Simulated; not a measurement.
# Ni2As2, PBE with spin-orbit coupling: a self-consistent calculation at fixed positions

Program: an electronic-structure code (development build), plane waves with its own PAW datasets. The cell is strained, with displaced atoms. It was generated, and needn't be a real material.

## Input

Lengths are in Å, energies in eV and positions fractional. Keys for the starting density, mixing and convergence are left out.

```yaml
crystal:
  lattice:
    - [1.78281, 3.094858, -0.001187]
    - [-1.794073, 3.101361, 0.000554]
    - [-0.002488, -0.000522, 5.101879]
  atoms:
    - { symbol: Ni, position: [0.982237, 0.020323, 0.996641], spin: 2, spin_axis: [-0.00049, -0.0001, 1.0] }
    - { symbol: Ni, position: [0.891555, 0.0499, 0.474354], spin: 2, spin_axis: [-0.00049, -0.0001, 1.0] }
    - { symbol: As, position: [0.421504, 0.291529, 0.225954] }
    - { symbol: As, position: [0.736966, 0.582165, 0.748035] }
kpoints:
  mp_grid: { grid: [6, 6, 4], shift: [0.0, 0.0, 0.5] }
magnetization:
  noncollinear: true
  spin_orbit: true
scf:
  occupations: { method: cold, width: 0.1892 }
hamiltonian:
  pseudopotentials: { kind: paw_fr }
  xc: pbe
basis:
  ecutwfc: 420
```

## Result

- Free energy: -21391.5142 eV per cell, -5347.8786 eV per atom (its zero depends on the PAW datasets)
- Energy extrapolated to zero smearing: -21391.5142 eV per cell
- Valence electrons: 66
- k-points at the start of the run: 144
- Spin: spinor wavefunctions, with every site's spin moment under 0.01 μB

Electrons near each atom are the smooth valence density's integral over a sphere (radii in Å: Ni 1.38, As 1.40). The spheres may overlap, only waves up to 11 Å⁻¹ are summed, and the values aren't ionic charges.

| Atom | Electrons |
|---|---|
| Ni 1 | 18.35 |
| Ni 2 | 18.46 |
| As 3 | 14.89 |
| As 4 | 14.39 |

Long-wave Fourier components of the smooth valence density, as the integral over the cell of the density times exp(-iG·r), in electrons:

| h k l | d, Å | Re | Im |
|---|---|---|---|
| 0 0 1 | 5.102 | 1.97 | -2.12 |
| 0 1 0 | 3.103 | 15.3 | -11.0 |
| 1 1 0 | 3.098 | 20.1 | 5.45 |
| 1 0 0 | 3.093 | 14.6 | 15.7 |
| 0 1 1 | 2.652 | -13.5 | -6.46 |
| 0 1 -1 | 2.650 | 14.3 | 8.22 |
| 1 1 -1 | 2.648 | -17.2 | 0.12 |
| 1 1 1 | 2.648 | 18.6 | -6.75 |
| 1 0 -1 | 2.646 | 13.9 | -13.2 |
| 1 0 1 | 2.644 | -10.4 | -1.41 |
| 0 0 2 | 2.551 | 6.89 | 1.63 |
| 0 1 2 | 1.971 | 26.5 | 2.88 |
| 0 1 -2 | 1.970 | 28.2 | -5.62 |
| 1 1 -2 | 1.970 | 23.2 | -0.87 |

This state isn't known to be the ground state.
